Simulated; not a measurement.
# NiCuAu2Ge2, PBE: a self-consistent calculation at fixed positions

Program: an electronic-structure code (development build), plane waves with its own PAW datasets. The cell is a crystal's, with a point defect. It was generated, and needn't be a real material.

## Input

Lengths are in Å, energies in eV and positions fractional. Keys for the starting density, mixing and convergence are left out.

```yaml
crystal:
  lattice:
    - [4.008346, 0.000473, -0.02246]
    - [-2.003763, 3.488254, 0.010223]
    - [-0.041076, -0.002127, 7.486774]
  atoms:
    - { symbol: Ni, position: [0.046299, 0.030069, 0.006793] }
    - { symbol: Cu, position: [0.020321, 0.009147, 0.490661] }
    - { symbol: Au, position: [0.352831, 0.689625, 0.263238] }
    - { symbol: Au, position: [0.654047, 0.327499, 0.745151] }
    - { symbol: Ge, position: [0.388803, 0.695197, 0.780611] }
    - { symbol: Ge, position: [0.637064, 0.309208, 0.286052] }
kpoints:
  mp_grid: { grid: [5, 5, 3], shift: [0.0, 0.0, 0.0] }
magnetization:
  spin_polarized: false
scf:
  occupations: { method: fermi_dirac }
  lower_state_search: "off"
hamiltonian:
  pseudopotentials: { kind: paw }
  xc: pbe
basis:
  ecutwfc: 420
```

## Result

- Free energy: -47349.9553 eV per cell, -7891.6592 eV per atom (its zero depends on the PAW datasets)
- Energy extrapolated to zero smearing: -47349.8944 eV per cell
- Valence electrons: 103
- k-points at the start of the run: 38
- Spin: not polarised

Electrons near each atom are the smooth valence density's integral over a sphere (radii in Å: Ni 1.38, Cu 1.40, Au 1.40, Ge 1.40). The spheres may overlap, only waves up to 11 Å⁻¹ are summed, and the values aren't ionic charges.

| Atom | Electrons |
|---|---|
| Ni 1 | 17.09 |
| Cu 2 | 18.22 |
| Au 3 | 18.21 |
| Au 4 | 18.20 |
| Ge 5 | 13.41 |
| Ge 6 | 13.49 |

Long-wave Fourier components of the smooth valence density, as its integral over the cell times exp(-iG·r), in electrons:

| h k l | d, Å | Re | Im |
|---|---|---|---|
| 0 0 1 | 7.486 | -3.37 | -1.65 |
| 0 0 2 | 3.743 | -16.3 | 10.8 |
| 0 1 0 | 3.489 | 11.4 | -2.93 |
| 1 0 0 | 3.476 | -0.91 | -4.61 |
| 1 -1 0 | 3.475 | 8.46 | -2.42 |
| 1 0 -1 | 3.165 | 5.88 | -2.31 |
| 1 -1 -1 | 3.163 | -3.35 | 2.43 |
| 0 1 -1 | 3.163 | -4.24 | 3.91 |
| 0 1 1 | 3.161 | 3.35 | -0.99 |
| 1 -1 1 | 3.141 | 3.52 | 3.18 |
| 1 0 1 | 3.141 | -6.96 | -6.66 |
| 1 0 -2 | 2.560 | 47.1 | -1.30 |
| 1 -1 -2 | 2.559 | 43.4 | 0.54 |
| 0 1 -2 | 2.553 | 40.9 | -1.47 |

This state isn't known to be the ground state.
